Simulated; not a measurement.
# Si8Ba2In4, PBE: a self-consistent calculation at fixed positions

Program: an electronic-structure code (development build), plane waves with its own PAW datasets. The cell is a known structure type with other elements put in, at an estimated volume. It was generated, and needn't be a real material.

## Input

Lengths are in Å, energies in eV and positions fractional. Keys for the starting density, mixing and convergence are left out.

```yaml
crystal:
  lattice:
    - [2.922444, 5.038831, 0.0]
    - [2.922444, -5.038831, 0.0]
    - [0.0, 0.0, -10.088935]
  atoms:
    - { symbol: Si, position: [0.6628, 0.8064, 0.0] }
    - { symbol: Si, position: [0.3372, 0.1936, 0.0] }
    - { symbol: Si, position: [0.8064, 0.6628, 0.5] }
    - { symbol: Si, position: [0.1936, 0.3372, 0.5] }
    - { symbol: Ba, position: [0.5, 0.5, 0.75] }
    - { symbol: Ba, position: [0.5, 0.5, 0.25] }
    - { symbol: Si, position: [0.5, 0.0, 0.6784] }
    - { symbol: Si, position: [0.0, 0.5, 0.8216] }
    - { symbol: Si, position: [0.5, 0.0, 0.3216] }
    - { symbol: Si, position: [0.0, 0.5, 0.1784] }
    - { symbol: In, position: [0.237, 0.7596, 0.0] }
    - { symbol: In, position: [0.763, 0.2404, 0.0] }
    - { symbol: In, position: [0.7596, 0.237, 0.5] }
    - { symbol: In, position: [0.2404, 0.763, 0.5] }
kpoints:
  mp_grid: { grid: [4, 4, 2], shift: [0.0, 0.0, 0.0] }
magnetization:
  spin_polarized: false
scf:
  occupations: { method: fermi_dirac }
  lower_state_search: "off"
hamiltonian:
  pseudopotentials: { kind: paw }
  xc: pbe
basis:
  ecutwfc: 420
```

## Result

- Free energy: -39356.4467 eV per cell, -2811.1748 eV per atom (its zero depends on the PAW datasets)
- Energy extrapolated to zero smearing: -39356.2757 eV per cell
- Valence electrons: 104
- k-points at the start of the run: 14
- Spin: not polarised

Electrons near each atom are the smooth valence density's integral over a sphere (radii in Å: Si 1.40, Ba 1.40, In 1.40). The spheres may overlap, only waves up to 11 Å⁻¹ are summed, and the values aren't ionic charges.

| Atom | Electrons |
|---|---|
| Si 1 | 3.46 |
| Si 2 | 3.46 |
| Si 3 | 3.46 |
| Si 4 | 3.46 |
| Ba 5 | 7.63 |
| Ba 6 | 7.63 |
| Si 7 | 3.45 |
| Si 8 | 3.45 |
| Si 9 | 3.45 |
| Si 10 | 3.45 |
| In 11 | 12.21 |
| In 12 | 12.21 |
| In 13 | 12.21 |
| In 14 | 12.21 |

Long-wave Fourier components of the smooth valence density, as its integral over the cell times exp(-iG·r), in electrons:

| h k l | d, Å | Re | Im |
|---|---|---|---|
| 0 1 0 | 5.056 | -11.2 | 0.00 |
| 1 0 0 | 5.056 | -11.2 | 0.00 |
| 0 0 2 | 5.045 | 32.4 | 0.00 |
| 1 -1 0 | 5.039 | -32.0 | 0.00 |
| 0 1 1 | 4.520 | -0.42 | 0.00 |
| 0 1 -1 | 4.520 | -0.42 | 0.00 |
| 1 0 1 | 4.520 | 0.42 | 0.00 |
| 1 0 -1 | 4.520 | 0.42 | 0.00 |
| 0 1 2 | 3.571 | 11.0 | 0.00 |
| 0 1 -2 | 3.571 | 11.0 | 0.00 |
| 1 0 2 | 3.571 | 11.0 | 0.00 |
| 1 0 -2 | 3.571 | 11.0 | 0.00 |
| 1 -1 2 | 3.565 | -35.4 | 0.00 |
| 1 -1 -2 | 3.565 | -35.4 | 0.00 |

This state isn't known to be the ground state.
